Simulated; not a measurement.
# O2S6Na6P2, a composed functional: a self-consistent calculation at fixed positions

Program: an electronic-structure code (development build), plane waves with its own PAW datasets. The cell is a slab in vacuum. It was generated, and needn't be a real material.

## Input

Lengths are in Å, energies in eV and positions fractional. Keys for the starting density, mixing and convergence are left out.

```yaml
crystal:
  lattice:
    - [7.38388, 0.0, 0.0]
    - [-0.001946, 5.862027, 0.0]
    - [0.0, 0.0, 14.553289]
  atoms:
    - { symbol: O, position: [0.09045, 0.38812, 0.271376] }
    - { symbol: O, position: [0.61284, 0.891243, 0.468354] }
    - { symbol: S, position: [0.31326, 0.719942, 0.182408] }
    - { symbol: S, position: [0.598036, 0.219728, 0.063197] }
    - { symbol: Na, position: [0.058002, 0.743913, 0.027445] }
    - { symbol: Na, position: [0.850308, 0.251598, 0.215055] }
    - { symbol: Na, position: [0.554757, 0.751104, 0.326232] }
    - { symbol: Na, position: [0.147773, 0.246738, 0.413963] }
    - { symbol: S, position: [0.881094, 0.769558, 0.213981] }
    - { symbol: S, position: [0.027265, 0.278617, 0.025699] }
    - { symbol: S, position: [0.159146, 0.773158, 0.393452] }
    - { symbol: S, position: [0.560227, 0.280926, 0.352502] }
    - { symbol: P, position: [0.099088, 0.64749, 0.264826] }
    - { symbol: P, position: [0.618415, 0.145165, 0.46907] }
    - { symbol: Na, position: [0.617281, 0.716853, 0.053599] }
    - { symbol: Na, position: [0.292137, 0.202159, 0.186574] }
kpoints:
  mp_grid: { grid: [3, 3, 1], shift: [0.0, 0.5, 0.0] }
magnetization:
  spin_polarized: false
scf:
  occupations: { method: fermi_dirac, width: 0.0319 }
  lower_state_search: "off"
hamiltonian:
  pseudopotentials: { kind: paw }
  xc: { exchange: pbe, correlation: lda }
basis:
  ecutwfc: 420
```

## Result

- Free energy: -17204.7782 eV per cell, -1075.2986 eV per atom (its zero depends on the PAW datasets)
- Energy extrapolated to zero smearing: -17204.7752 eV per cell
- Valence electrons: 112
- k-points at the start of the run: 5
- Spin: not polarised

Electrons near each atom are the smooth valence density's integral over a sphere (radii in Å: O 0.95, S 1.32, Na 1.40, P 1.39). The spheres may overlap, only waves up to 11 Å⁻¹ are summed, and the values aren't ionic charges.

| Atom | Electrons |
|---|---|
| O 1 | 5.96 |
| O 2 | 5.85 |
| S 3 | 5.57 |
| S 4 | 5.05 |
| Na 5 | 8.20 |
| Na 6 | 8.39 |
| Na 7 | 8.32 |
| Na 8 | 8.23 |
| S 9 | 5.69 |
| S 10 | 5.02 |
| S 11 | 5.46 |
| S 12 | 5.62 |
| P 13 | 6.97 |
| P 14 | 6.24 |
| Na 15 | 8.17 |
| Na 16 | 8.31 |

Long-wave Fourier components of the smooth valence density, as the integral over the cell of the density times exp(-iG·r), in electrons:

| h k l | d, Å | Re | Im |
|---|---|---|---|
| 0 0 1 | 14.553 | 5.70 | -68.6 |
| 1 0 0 | 7.384 | 2.90 | -2.98 |
| 0 0 2 | 7.277 | -0.19 | 1.12 |
| 1 0 1 | 6.585 | 3.84 | -1.03 |
| 1 0 -1 | 6.585 | 15.2 | 5.50 |
| 0 1 0 | 5.862 | 0.10 | 0.04 |
| 0 1 1 | 5.438 | -9.66 | 9.34 |
| 0 1 -1 | 5.438 | -4.06 | 1.80 |
| 1 0 2 | 5.183 | -1.86 | 4.09 |
| 1 0 -2 | 5.183 | -9.81 | 9.36 |
| 0 0 3 | 4.851 | 7.23 | -11.9 |
| 1 -1 0 | 4.592 | -4.03 | 12.2 |
| 1 1 0 | 4.590 | -13.6 | -2.57 |
| 0 1 2 | 4.565 | 8.54 | 7.85 |

This state isn't known to be the ground state.
